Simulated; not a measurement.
# Co2Sb2S2, a composed functional: a self-consistent calculation at fixed positions

Program: an electronic-structure code (development build), plane waves with its own PAW datasets. The cell is strained, with displaced atoms. It was generated, and needn't be a real material.

## Input

Lengths are in Å, energies in eV and positions fractional. Keys for the starting density, mixing and convergence are left out.

```yaml
crystal:
  lattice:
    - [4.927034, 0.023943, 0.013817]
    - [0.028754, 5.821198, 0.031497]
    - [0.01023, 0.019419, 3.480252]
  atoms:
    - { symbol: Co, position: [0.28341, 0.016645, 0.026764], spin: 3.0 }
    - { symbol: Co, position: [0.714869, 0.474234, 0.513328], spin: 3.0 }
    - { symbol: Sb, position: [0.042315, 0.371397, 0.986526], spin: 0.0 }
    - { symbol: Sb, position: [0.95461, 0.858656, 0.526367], spin: 0.0 }
    - { symbol: S, position: [0.451377, 0.631611, 0.038309], spin: 0.0 }
    - { symbol: S, position: [0.577033, 0.150415, 0.518184], spin: 0.0 }
kpoints:
  mp_grid: { grid: [2, 2, 3], shift: [0, 0, 0] }
magnetization:
  spin_polarized: true
scf:
  occupations: { method: fermi_dirac }
hamiltonian:
  pseudopotentials: { kind: paw }
  xc:
    exchange: pbe
    correlation: pbe
    exx: { coeff: 0.123, omega: 0.111 }
basis:
  ecutwfc: 420
```

## Result

The hybrid ran on the mesh above. Its free energy and density were then corrected to a 4×3×5 mesh, by adding the change that a PBE run showed between the two meshes.

- Free energy: -25029.2341 eV per cell, -4171.5390 eV per atom (its zero depends on the PAW datasets)
- Valence electrons: 76
- k-points at the start of the run: 8
- Spin: collinear
- Total spin moment of the cell: about 0.3 μB

Electrons near each atom are the smooth valence density's integral over a sphere (radii in Å: Co 1.39, Sb 1.40, S 1.32). The spheres may overlap, only waves up to 11 Å⁻¹ are summed, and the values aren't ionic charges. The spin moments are the program's own, from other spheres that don't overlap.

| Atom | Electrons | Spin moment, μB |
|---|---|---|
| Co 1 | 17.03 | 0.15 |
| Co 2 | 17.53 | 0.20 |
| Sb 3 | 13.31 | -0.02 |
| Sb 4 | 13.22 | -0.01 |
| S 5 | 5.44 | 0.01 |
| S 6 | 5.66 | 0.00 |

Long-wave Fourier components of the smooth valence density, as its integral over the cell times exp(-iG·r), in electrons:

| h k l | d, Å | Re | Im |
|---|---|---|---|
| 0 1 0 | 5.821 | -1.07 | -3.85 |
| 1 0 0 | 4.927 | 8.47 | 0.90 |
| 1 1 0 | 3.779 | -1.41 | -20.4 |
| 1 -1 0 | 3.743 | 1.33 | -23.0 |
| 0 0 1 | 3.480 | -0.11 | 0.92 |
| 0 1 1 | 3.001 | 10.1 | -10.7 |
| 0 1 -1 | 2.973 | 10.0 | -6.32 |
| 0 2 0 | 2.910 | 20.9 | 13.6 |
| 1 0 1 | 2.850 | -3.36 | -27.7 |
| 1 0 -1 | 2.835 | 3.71 | -32.6 |
| 1 1 1 | 2.575 | -17.6 | -13.4 |
| 1 -1 -1 | 2.552 | -8.85 | 13.0 |
| 1 1 -1 | 2.545 | -13.2 | -14.1 |
| 1 -1 1 | 2.545 | -9.45 | 14.1 |

This state isn't known to be the ground state.
